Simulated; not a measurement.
# SrScS2, PBE: a self-consistent calculation at fixed positions

Program: an electronic-structure code (development build), plane waves with its own PAW datasets. The cell is a known structure type with other elements put in, then strained and with its atoms displaced. It was generated, and needn't be a real material.

## Input

Lengths are in Å, energies in eV and positions fractional. Keys for the starting density, mixing and convergence are left out.

```yaml
crystal:
  lattice:
    - [3.912421, -0.000879, 0.018755]
    - [-1.956971, 3.446913, -0.004158]
    - [-1.923095, 1.159987, 7.083527]
  atoms:
    - { symbol: Sr, position: [0.002532, 0.989558, 0.008351] }
    - { symbol: Sc, position: [0.513338, 0.481775, 0.521827] }
    - { symbol: S, position: [0.256036, 0.790152, 0.72159] }
    - { symbol: S, position: [0.771667, 0.226196, 0.280296] }
kpoints:
  mp_grid: { grid: [5, 5, 3], shift: [0.0, 0.0, 0.5] }
magnetization:
  spin_polarized: false
scf:
  occupations: { method: fermi_dirac, width: 0.0115 }
  lower_state_search: "off"
hamiltonian:
  pseudopotentials: { kind: paw }
  xc: pbe
basis:
  ecutwfc: 420
```

## Result

- Free energy: -7491.6159 eV per cell, -1872.9040 eV per atom (its zero depends on the PAW datasets)
- Energy extrapolated to zero smearing: -7491.6154 eV per cell
- Valence electrons: 33
- k-points at the start of the run: 38
- Spin: not polarised

Electrons near each atom are the smooth valence density's integral over a sphere (radii in Å: Sr 1.40, Sc 1.40, S 1.32). The spheres may overlap, only waves up to 11 Å⁻¹ are summed, and the values aren't ionic charges.

| Atom | Electrons |
|---|---|
| Sr 1 | 8.07 |
| Sc 2 | 9.39 |
| S 3 | 5.39 |
| S 4 | 5.34 |

Long-wave Fourier components of the smooth valence density, as its integral over the cell times exp(-iG·r), in electrons:

| h k l | d, Å | Re | Im |
|---|---|---|---|
| 0 0 1 | 7.091 | -3.16 | 0.87 |
| 0 0 2 | 3.545 | 5.88 | -2.45 |
| 0 1 0 | 3.401 | -0.27 | -0.53 |
| 1 0 0 | 3.364 | -1.28 | 0.48 |
| 1 -1 -1 | 3.357 | -2.04 | 0.27 |
| 0 1 1 | 3.282 | 5.71 | 0.27 |
| 1 -1 0 | 3.248 | 5.74 | -1.55 |
| 1 0 -1 | 3.231 | 5.75 | 1.05 |
| 0 1 -1 | 2.888 | 14.9 | 1.83 |
| 1 0 1 | 2.878 | 15.1 | -2.08 |
| 1 -1 -2 | 2.858 | 15.2 | 0.44 |
| 0 1 2 | 2.682 | -0.95 | 0.70 |
| 1 -1 1 | 2.666 | 0.34 | 1.27 |
| 1 0 -2 | 2.644 | -0.34 | -0.81 |

This state isn't known to be the ground state.
